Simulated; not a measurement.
# F12K2Nb2, r2SCAN: a self-consistent calculation at fixed positions

Program: an electronic-structure code (development build), plane waves with its own PAW datasets. The cell is strained, with displaced atoms. It was generated, and needn't be a real material.

## Input

Lengths are in Å, energies in eV and positions fractional. Keys for the starting density, mixing and convergence are left out.

```yaml
crystal:
  lattice:
    - [5.208722, 0.005469, 0.002734]
    - [0.005469, 5.342104, 0.072124]
    - [0.005305, 0.139932, 9.752621]
  atoms:
    - { symbol: F, position: [0.279149, 0.126548, 0.088639] }
    - { symbol: F, position: [0.139204, 0.717037, 0.888678] }
    - { symbol: F, position: [0.743799, 0.896039, 0.099591] }
    - { symbol: F, position: [0.866378, 0.266512, 0.885004] }
    - { symbol: F, position: [0.744944, 0.14839, 0.593751] }
    - { symbol: F, position: [0.866574, 0.714817, 0.384397] }
    - { symbol: F, position: [0.277507, 0.888796, 0.620791] }
    - { symbol: F, position: [0.119231, 0.251825, 0.373267] }
    - { symbol: F, position: [0.252334, 0.705036, 0.24295] }
    - { symbol: F, position: [0.685103, 0.684631, 0.764395] }
    - { symbol: F, position: [0.703877, 0.298917, 0.232859] }
    - { symbol: F, position: [0.264426, 0.296481, 0.764335] }
    - { symbol: K, position: [0.515757, 0.522349, 0.006266] }
    - { symbol: K, position: [0.487254, 0.508259, 0.498891] }
    - { symbol: Nb, position: [0.999166, 0.007829, 0.22544] }
    - { symbol: Nb, position: [0.02888, 0.944469, 0.764573] }
kpoints:
  mp_grid: { grid: [4, 4, 2], shift: [0.0, 0.0, 0.5] }
magnetization:
  spin_polarized: false
scf:
  occupations: { method: fermi_dirac, width: 0.0194 }
  lower_state_search: "off"
hamiltonian:
  pseudopotentials: { kind: paw }
  xc: r2scan
basis:
  ecutwfc: 500
```

## Result

- Free energy: -21940.3284 eV per cell, -1371.2705 eV per atom (its zero depends on the PAW datasets)
- Energy extrapolated to zero smearing: -21940.3284 eV per cell
- Valence electrons: 128
- k-points at the start of the run: 16
- Spin: not polarised

Electrons near each atom are the smooth valence density's integral over a sphere (radii in Å: F 0.96, K 1.40, Nb 1.40). The spheres may overlap, only waves up to 11 Å⁻¹ are summed, and the values aren't ionic charges.

| Atom | Electrons |
|---|---|
| F 1 | 6.67 |
| F 2 | 6.78 |
| F 3 | 6.72 |
| F 4 | 6.63 |
| F 5 | 6.62 |
| F 6 | 6.63 |
| F 7 | 6.68 |
| F 8 | 6.65 |
| F 9 | 6.67 |
| F 10 | 6.63 |
| F 11 | 6.66 |
| F 12 | 6.63 |
| K 13 | 7.87 |
| K 14 | 7.84 |
| Nb 15 | 11.00 |
| Nb 16 | 11.20 |

Long-wave Fourier components of the smooth valence density, as its integral over the cell times exp(-iG·r), in electrons:

| h k l | d, Å | Re | Im |
|---|---|---|---|
| 0 0 1 | 9.750 | 6.16 | 0.09 |
| 0 1 0 | 5.340 | 11.3 | 1.61 |
| 1 0 0 | 5.209 | 14.6 | -1.55 |
| 0 0 2 | 4.875 | -19.6 | 0.11 |
| 0 1 1 | 4.740 | -0.99 | -0.24 |
| 0 1 -1 | 4.630 | 5.52 | 1.64 |
| 1 0 1 | 4.596 | 4.29 | -2.15 |
| 1 0 -1 | 4.592 | -1.73 | 1.56 |
| 1 1 0 | 3.733 | 26.6 | -2.35 |
| 1 -1 0 | 3.725 | 22.3 | -3.05 |
| 0 1 2 | 3.651 | -16.0 | -22.5 |
| 1 0 2 | 3.561 | -19.7 | 21.6 |
| 1 0 -2 | 3.557 | -21.3 | -13.8 |
| 0 1 -2 | 3.552 | -11.8 | 17.7 |

This state isn't known to be the ground state.
